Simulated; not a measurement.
# Ag2P2Yb, PBE: a self-consistent calculation at fixed positions

Program: an electronic-structure code (development build), plane waves with its own PAW datasets. The cell is a known structure type with other elements put in, at an estimated volume. It was generated, and needn't be a real material.

## Input

Lengths are in Å, energies in eV and positions fractional. Keys for the starting density, mixing and convergence are left out.

```yaml
crystal:
  lattice:
    - [2.098436, 3.634595, 0.0]
    - [-2.098436, 3.634595, 0.0]
    - [0.0, 0.0, 7.014548]
  atoms:
    - { symbol: Ag, position: [0.3333, 0.3334, 0.634] }
    - { symbol: Ag, position: [0.6667, 0.6666, 0.366] }
    - { symbol: P, position: [0.3333, 0.3334, 0.2589] }
    - { symbol: P, position: [0.6667, 0.6666, 0.7411] }
    - { symbol: Yb, position: [0.0, 0.0, 0.0] }
kpoints:
  mp_grid: { grid: [5, 5, 3], shift: [0.0, 0.0, 0.0] }
magnetization:
  spin_polarized: false
scf:
  occupations: { method: fermi_dirac }
  lower_state_search: "off"
hamiltonian:
  pseudopotentials: { kind: paw }
  xc: pbe
basis:
  ecutwfc: 420
```

## Result

- Free energy: -30489.4550 eV per cell, -6097.8910 eV per atom (its zero depends on the PAW datasets)
- Energy extrapolated to zero smearing: -30489.3627 eV per cell
- Valence electrons: 72
- k-points at the start of the run: 24
- Spin: not polarised

Electrons near each atom are the smooth valence density's integral over a sphere (radii in Å: Ag 1.40, P 1.39, Yb 1.40). The spheres may overlap, only waves up to 11 Å⁻¹ are summed, and the values aren't ionic charges.

| Atom | Electrons |
|---|---|
| Ag 1 | 18.14 |
| Ag 2 | 18.14 |
| P 3 | 4.52 |
| P 4 | 4.52 |
| Yb 5 | 21.92 |

Long-wave Fourier components of the smooth valence density, as its integral over the cell times exp(-iG·r), in electrons:

| h k l | d, Å | Re | Im |
|---|---|---|---|
| 0 0 1 | 7.014 | -1.78 | 0.00 |
| 0 1 0 | 3.635 | 1.39 | 0.00 |
| 1 0 0 | 3.635 | 1.41 | 0.00 |
| 1 1 0 | 3.635 | 1.41 | 0.00 |
| 0 0 2 | 3.507 | 9.91 | 0.00 |
| 0 1 1 | 3.227 | 39.5 | 0.00 |
| 0 1 -1 | 3.227 | 12.4 | 0.00 |
| 1 1 1 | 3.227 | 12.4 | 0.00 |
| 1 1 -1 | 3.227 | 39.5 | 0.00 |
| 1 0 1 | 3.227 | 39.5 | 0.00 |
| 1 0 -1 | 3.227 | 12.4 | 0.00 |
| 0 1 2 | 2.524 | -1.63 | 0.00 |
| 0 1 -2 | 2.524 | 35.6 | 0.00 |
| 1 0 2 | 2.524 | -1.64 | 0.00 |

This state isn't known to be the ground state.
